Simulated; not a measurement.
# Sb2Cd2F4O4, r2SCAN: a self-consistent calculation at fixed positions

Program: an electronic-structure code (development build), plane waves with its own PAW datasets. The cell is a known structure type with other elements put in, then strained and with its atoms displaced. It was generated, and needn't be a real material.

## Input

Lengths are in Å, energies in eV and positions fractional. Keys for the starting density, mixing and convergence are left out.

```yaml
crystal:
  lattice:
    - [0.003315, 5.384123, -0.016128]
    - [6.377017, -2.68808, -0.115617]
    - [1.525467, 0.018242, -5.664803]
  atoms:
    - { symbol: Sb, position: [0.204232, 0.009704, 0.741215] }
    - { symbol: Sb, position: [0.794698, 0.991338, 0.26463] }
    - { symbol: Cd, position: [0.533416, 0.517869, 0.028343] }
    - { symbol: Cd, position: [0.032936, 0.502195, 0.482359] }
    - { symbol: F, position: [0.74595, 0.393524, 0.827829] }
    - { symbol: F, position: [0.326947, 0.637393, 0.680506] }
    - { symbol: F, position: [0.260391, 0.588498, 0.193046] }
    - { symbol: F, position: [0.646272, 0.393747, 0.31101] }
    - { symbol: O, position: [0.189496, 0.182689, 0.041257] }
    - { symbol: O, position: [0.967632, 0.808339, 0.447585] }
    - { symbol: O, position: [0.782573, 0.773129, 0.008654] }
    - { symbol: O, position: [0.994632, 0.201582, 0.557766] }
kpoints:
  mp_grid: { grid: [4, 3, 3], shift: [0.5, 0.5, 0.0] }
magnetization:
  spin_polarized: false
scf:
  occupations: { method: fermi_dirac, width: 0.0308 }
  lower_state_search: "off"
hamiltonian:
  pseudopotentials: { kind: paw }
  xc: r2scan
basis:
  ecutwfc: 500
```

## Result

- Free energy: -35039.2456 eV per cell, -2919.9371 eV per atom (its zero depends on the PAW datasets)
- Energy extrapolated to zero smearing: -35039.2357 eV per cell
- Valence electrons: 122
- k-points at the start of the run: 18
- Spin: not polarised

Electrons near each atom are the smooth valence density's integral over a sphere (radii in Å: Sb 1.40, Cd 1.40, F 0.96, O 0.95). The spheres may overlap, only waves up to 11 Å⁻¹ are summed, and the values aren't ionic charges.

| Atom | Electrons |
|---|---|
| Sb 1 | 12.61 |
| Sb 2 | 12.90 |
| Cd 3 | 19.63 |
| Cd 4 | 19.21 |
| F 5 | 6.67 |
| F 6 | 6.71 |
| F 7 | 6.81 |
| F 8 | 6.78 |
| O 9 | 5.51 |
| O 10 | 5.62 |
| O 11 | 5.73 |
| O 12 | 5.62 |

Long-wave Fourier components of the smooth valence density, as its integral over the cell times exp(-iG·r), in electrons:

| h k l | d, Å | Re | Im |
|---|---|---|---|
| 0 1 0 | 6.127 | -23.9 | 2.77 |
| 0 0 1 | 5.634 | -1.40 | -6.98 |
| 1 -1 0 | 4.930 | 13.7 | 1.84 |
| 1 0 0 | 4.928 | 13.0 | 1.11 |
| 0 1 1 | 4.880 | 0.30 | 6.46 |
| 1 0 1 | 3.947 | -16.8 | 8.26 |
| 1 -1 -1 | 3.923 | 19.1 | -0.91 |
| 0 1 -1 | 3.669 | -4.56 | -4.28 |
| 1 -1 1 | 3.529 | 46.1 | -11.2 |
| 1 0 -1 | 3.510 | -49.3 | 4.38 |
| 1 -2 0 | 3.255 | 22.2 | -3.19 |
| 1 1 0 | 3.253 | 16.4 | -2.84 |
| 1 1 1 | 3.141 | 39.9 | -9.28 |
| 1 -2 -1 | 3.130 | -34.9 | -0.55 |

This state isn't known to be the ground state.
